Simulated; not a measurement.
# COH4, r2SCAN: a self-consistent calculation at fixed positions

Program: an electronic-structure code (development build), plane waves with its own PAW datasets. The system is an isolated atom, molecule or cluster in a periodic box.

## Input

Lengths are in Å, energies in eV and positions fractional. Keys for the starting density, mixing and convergence are left out.

```yaml
crystal:
  lattice:
    - [10.125929, 0.0, 0.0]
    - [0.0, 10.121861, 0.0]
    - [0.0, 0.0, 10.613616]
  atoms:
    - { symbol: C, position: [0.488455493, 0.505510975, 0.550343827] }
    - { symbol: O, position: [0.495864558, 0.466559518, 0.421743915] }
    - { symbol: H, position: [0.454005278, 0.431444528, 0.600414631] }
    - { symbol: H, position: [0.581169721, 0.533402348, 0.582987441] }
    - { symbol: H, position: [0.418830279, 0.581001405, 0.568256192] }
    - { symbol: H, position: [0.423479362, 0.418998595, 0.399585369] }
kpoints:
  mp_grid: { grid: [1, 1, 1], shift: [0.0, 0.0, 0.0] }
magnetization:
  spin_polarized: false
scf:
  occupations: { method: fixed }
  lower_state_search: "off"
hamiltonian:
  pseudopotentials: { kind: paw }
  xc: r2scan
basis:
  ecutwfc: 500
```

## Result

- Free energy: -883.4182 eV per cell, -147.2364 eV per atom (its zero depends on the PAW datasets)
- Valence electrons: 14
- k-points at the start of the run: 1
- Spin: not polarised

Electrons near each atom are the smooth valence density's integral over a sphere (radii in Å: C 1.06, O 0.95, H 0.66). The spheres may overlap, only waves up to 11 Å⁻¹ are summed, and the values aren't ionic charges.

| Atom | Electrons |
|---|---|
| C 1 | 4.97 |
| O 2 | 6.04 |
| H 3 | 1.05 |
| H 4 | 0.95 |
| H 5 | 0.94 |
| H 6 | 1.23 |

Long-wave Fourier components of the smooth valence density, as its integral over the cell times exp(-iG·r), in electrons:

| h k l | d, Å | Re | Im |
|---|---|---|---|
| 0 0 1 | 10.614 | -12.0 | -0.80 |
| 1 0 0 | 10.126 | -13.1 | -1.00 |
| 0 1 0 | 10.122 | -13.0 | -1.23 |
| 1 0 1 | 7.327 | 11.3 | 1.73 |
| 1 0 -1 | 7.327 | 11.3 | -0.02 |
| 0 1 1 | 7.325 | 10.4 | 1.78 |
| 0 1 -1 | 7.325 | 12.1 | 0.21 |
| 1 1 0 | 7.159 | 12.1 | 2.09 |
| 1 -1 0 | 7.159 | 12.3 | -0.36 |
| 1 1 1 | 5.935 | -9.64 | -2.52 |
| 1 1 -1 | 5.935 | -11.3 | -0.95 |
| 1 -1 1 | 5.935 | -11.4 | -0.66 |
| 1 -1 -1 | 5.935 | -9.87 | 1.17 |
| 0 0 2 | 5.307 | 7.20 | 1.22 |

This state isn't known to be the ground state.
